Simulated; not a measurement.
# H6Rb2Be2, a composed functional: a self-consistent calculation at fixed positions

Program: an electronic-structure code (development build), plane waves with its own PAW datasets. The cell is a known structure type with other elements put in, then strained and with its atoms displaced. It was generated, and needn't be a real material.

## Input

Lengths are in Å, energies in eV and positions fractional. Keys for the starting density, mixing and convergence are left out.

```yaml
crystal:
  lattice:
    - [4.826757, -0.003184, -0.031644]
    - [-0.003708, 5.666454, 0.006428]
    - [-2.338407, 0.009593, 7.201287]
  atoms:
    - { symbol: H, position: [0.890039, 0.241734, 0.623993] }
    - { symbol: H, position: [0.084345, 0.748598, 0.364902] }
    - { symbol: Rb, position: [0.176569, 0.743557, 0.764283] }
    - { symbol: Rb, position: [0.819435, 0.250374, 0.235826] }
    - { symbol: H, position: [0.69281, 0.438682, 0.82584] }
    - { symbol: H, position: [0.296374, 0.945338, 0.162639] }
    - { symbol: H, position: [0.30287, 0.5692, 0.163758] }
    - { symbol: H, position: [0.694454, 0.046836, 0.831638] }
    - { symbol: Be, position: [0.767751, 0.251153, 0.761119] }
    - { symbol: Be, position: [0.221542, 0.746321, 0.241656] }
kpoints:
  mp_grid: { grid: [4, 3, 3], shift: [0.5, 0.5, 0.0] }
magnetization:
  spin_polarized: false
scf:
  occupations: { method: methfessel_paxton, width: 0.035 }
  lower_state_search: "off"
hamiltonian:
  pseudopotentials: { kind: paw }
  xc:
    exchange: { pbe: { weight: 1.0, kappa: 0.748, mu: 0.2598 } }
    correlation: lda
basis:
  ecutwfc: 420
```

## Result

- Free energy: -6958.1583 eV per cell, -695.8158 eV per atom (its zero depends on the PAW datasets)
- Energy extrapolated to zero smearing: -6958.1583 eV per cell
- Valence electrons: 28
- k-points at the start of the run: 18
- Spin: not polarised

Electrons near each atom are the smooth valence density's integral over a sphere (radii in Å: H 0.66, Rb 1.40, Be 1.31). The spheres may overlap, only waves up to 11 Å⁻¹ are summed, and the values aren't ionic charges.

| Atom | Electrons |
|---|---|
| H 1 | 0.75 |
| H 2 | 0.76 |
| Rb 3 | 7.44 |
| Rb 4 | 7.44 |
| H 5 | 0.78 |
| H 6 | 0.74 |
| H 7 | 0.77 |
| H 8 | 0.74 |
| Be 9 | 2.53 |
| Be 10 | 2.55 |

Long-wave Fourier components of the smooth valence density, as its integral over the cell times exp(-iG·r), in electrons:

| h k l | d, Å | Re | Im |
|---|---|---|---|
| 0 0 1 | 7.186 | 2.21 | -0.01 |
| 0 1 0 | 5.666 | -0.20 | 0.08 |
| 1 0 0 | 4.581 | 6.00 | 0.19 |
| 1 0 -1 | 4.570 | -5.98 | -0.07 |
| 0 1 1 | 4.454 | -7.22 | -0.06 |
| 0 1 -1 | 4.445 | 7.26 | 0.30 |
| 0 0 2 | 3.593 | -13.8 | -0.09 |
| 1 -1 0 | 3.563 | -13.1 | -0.06 |
| 1 1 0 | 3.562 | 13.0 | 0.47 |
| 1 -1 -1 | 3.561 | -4.03 | 0.05 |
| 1 1 -1 | 3.554 | 4.43 | 0.10 |
| 1 0 1 | 3.407 | 2.04 | -0.31 |
| 1 0 -2 | 3.394 | -3.24 | -0.17 |
| 0 1 2 | 3.037 | -1.77 | -0.16 |

This state isn't known to be the ground state.
